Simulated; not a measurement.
# Sn2O10Li2Ag2, r2SCAN: a self-consistent calculation at fixed positions

Program: an electronic-structure code (development build), plane waves with its own PAW datasets. The cell is a known structure type with other elements put in, at an estimated volume. It was generated, and needn't be a real material.

## Input

Lengths are in Å, energies in eV and positions fractional. Keys for the starting density, mixing and convergence are left out.

```yaml
crystal:
  lattice:
    - [3.954554, 4.236464, 0.0]
    - [3.954554, -4.236464, 0.0]
    - [3.859517, 0.0, -6.807804]
  atoms:
    - { symbol: Sn, position: [0.3603, 0.6397, 0.75] }
    - { symbol: Sn, position: [0.6397, 0.3603, 0.25] }
    - { symbol: O, position: [0.7018, 0.6972, 0.6474] }
    - { symbol: O, position: [0.3028, 0.2982, 0.8526] }
    - { symbol: O, position: [0.2982, 0.3028, 0.3526] }
    - { symbol: O, position: [0.6972, 0.7018, 0.1474] }
    - { symbol: O, position: [0.2398, 0.7666, 0.9359] }
    - { symbol: O, position: [0.2334, 0.7602, 0.5641] }
    - { symbol: O, position: [0.7602, 0.2334, 0.0641] }
    - { symbol: O, position: [0.7666, 0.2398, 0.4359] }
    - { symbol: O, position: [0.0688, 0.9312, 0.25] }
    - { symbol: O, position: [0.9312, 0.0688, 0.75] }
    - { symbol: Li, position: [0.292, 0.708, 0.25] }
    - { symbol: Li, position: [0.708, 0.292, 0.75] }
    - { symbol: Ag, position: [0.0, 0.0, 0.0] }
    - { symbol: Ag, position: [0.0, 0.0, 0.5] }
kpoints:
  mp_grid: { grid: [4, 4, 3], shift: [0.0, 0.0, 0.0] }
magnetization:
  spin_polarized: false
scf:
  occupations: { method: fermi_dirac, width: 0.0281 }
  lower_state_search: "off"
hamiltonian:
  pseudopotentials: { kind: paw }
  xc: r2scan
basis:
  ecutwfc: 500
```

## Result

- Free energy: -33362.5775 eV per cell, -2085.1611 eV per atom (its zero depends on the PAW datasets)
- Energy extrapolated to zero smearing: -33362.5708 eV per cell
- Valence electrons: 132
- k-points at the start of the run: 17
- Spin: not polarised

Electrons near each atom are the smooth valence density's integral over a sphere (radii in Å: Sn 1.40, O 0.95, Li 1.40, Ag 1.40). The spheres may overlap, only waves up to 11 Å⁻¹ are summed, and the values aren't ionic charges.

| Atom | Electrons |
|---|---|
| Sn 1 | 13.86 |
| Sn 2 | 13.86 |
| O 3 | 5.72 |
| O 4 | 5.72 |
| O 5 | 5.72 |
| O 6 | 5.72 |
| O 7 | 5.74 |
| O 8 | 5.74 |
| O 9 | 5.74 |
| O 10 | 5.74 |
| O 11 | 5.53 |
| O 12 | 5.53 |
| Li 13 | 2.92 |
| Li 14 | 2.92 |
| Ag 15 | 18.33 |
| Ag 16 | 18.33 |

Long-wave Fourier components of the smooth valence density, as its integral over the cell times exp(-iG·r), in electrons:

| h k l | d, Å | Re | Im |
|---|---|---|---|
| 0 1 0 | 5.341 | 21.8 | 0.00 |
| 1 0 0 | 5.341 | 21.8 | 0.00 |
| 0 1 1 | 5.302 | -15.9 | 0.00 |
| 1 0 1 | 5.302 | 15.9 | 0.00 |
| 1 -1 0 | 4.237 | 29.3 | 0.00 |
| 1 -1 1 | 3.597 | -21.6 | 0.00 |
| 1 -1 -1 | 3.597 | 21.6 | 0.00 |
| 0 1 -1 | 3.588 | 14.3 | 0.00 |
| 1 0 -1 | 3.588 | -14.3 | 0.00 |
| 0 1 2 | 3.552 | 51.9 | 0.00 |
| 1 0 2 | 3.552 | 51.9 | 0.00 |
| 1 1 0 | 3.440 | 61.6 | 0.00 |
| 0 0 2 | 3.404 | 3.64 | 0.00 |
| 1 1 2 | 3.399 | 2.85 | 0.00 |

This state isn't known to be the ground state.
